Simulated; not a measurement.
# TbRbS2, PBE +U: a self-consistent calculation at fixed positions

Program: an electronic-structure code (development build), plane waves with its own PAW datasets. The cell is a known structure type with other elements put in, then strained and with its atoms displaced. It was generated, and needn't be a real material.

## Input

Lengths are in Å, energies in eV and positions fractional. Keys for the starting density, mixing and convergence are left out.

```yaml
crystal:
  lattice:
    - [4.006465, -0.022416, -0.058109]
    - [-2.119027, 1.189134, 7.884414]
    - [2.022646, -3.547025, -0.028742]
  atoms:
    - { symbol: Tb, position: [0.496407, 0.520379, 0.526804], spin: 6.0 }
    - { symbol: Rb, position: [0.024255, 0.996926, 0.98288] }
    - { symbol: S, position: [0.228819, 0.698282, 0.242433] }
    - { symbol: S, position: [0.78125, 0.306698, 0.762149] }
kpoints:
  mp_grid: { grid: [5, 3, 5], shift: [0.5, 0.0, 0.5] }
magnetization:
  spin_polarized: true
scf:
  occupations: { method: fermi_dirac, width: 0.0123 }
hamiltonian:
  pseudopotentials: { kind: paw }
  xc: pbe
  hubbard:
    sites: [{ species: Tb, l: f, u_eff: 7.09 }]
    projectors: all-electron-ortho-atomic
basis:
  ecutwfc: 420
```

## Result

- Free energy: -15021.9488 eV per cell, -3755.4872 eV per atom (its zero depends on the PAW datasets)
- Energy extrapolated to zero smearing: -15021.9488 eV per cell
- Valence electrons: 40
- k-points at the start of the run: 38
- Spin: collinear
- Total spin moment of the cell: about 6.0 μB

Electrons near each atom are the smooth valence density's integral over a sphere (radii in Å: Tb 1.40, Rb 1.40, S 1.32). The spheres may overlap, only waves up to 11 Å⁻¹ are summed, and the values aren't ionic charges. The spin moments are the program's own, from other spheres that don't overlap.

| Atom | Electrons | Spin moment, μB |
|---|---|---|
| Tb 1 | 16.63 | 5.99 |
| Rb 2 | 7.48 | 0.00 |
| S 3 | 5.44 | -0.03 |
| S 4 | 5.32 | -0.04 |

Eigenvalues of the Hubbard occupation matrices (spin up; spin down):

- Tb 1 4f: 0.99 0.99 1.00 1.00 1.00 1.00 1.00; 0.00 0.00 0.00 0.01 0.01 0.01 1.00

Long-wave Fourier components of the smooth valence density, as its integral over the cell times exp(-iG·r), in electrons:

| h k l | d, Å | Re | Im |
|---|---|---|---|
| 0 1 0 | 7.853 | -13.0 | 2.34 |
| 0 2 0 | 3.926 | 12.6 | -3.03 |
| 0 0 1 | 3.497 | -7.15 | 2.65 |
| 1 -1 1 | 3.476 | -6.94 | -0.10 |
| 1 0 0 | 3.419 | -6.60 | -1.08 |
| 0 1 -1 | 3.386 | 11.0 | 0.10 |
| 1 -1 0 | 3.350 | 10.6 | 1.15 |
| 1 0 1 | 3.334 | 10.8 | -1.72 |
| 1 -2 1 | 3.043 | 20.7 | 0.84 |
| 0 1 1 | 3.032 | 20.3 | -2.98 |
| 1 1 0 | 2.957 | 19.9 | -1.95 |
| 0 2 -1 | 2.827 | -4.26 | 0.63 |
| 1 -2 0 | 2.827 | -4.37 | -3.75 |
| 1 1 1 | 2.778 | -4.14 | 2.66 |

This state isn't known to be the ground state. An open f shell has many self-consistent states, and a run often ends in a higher one.
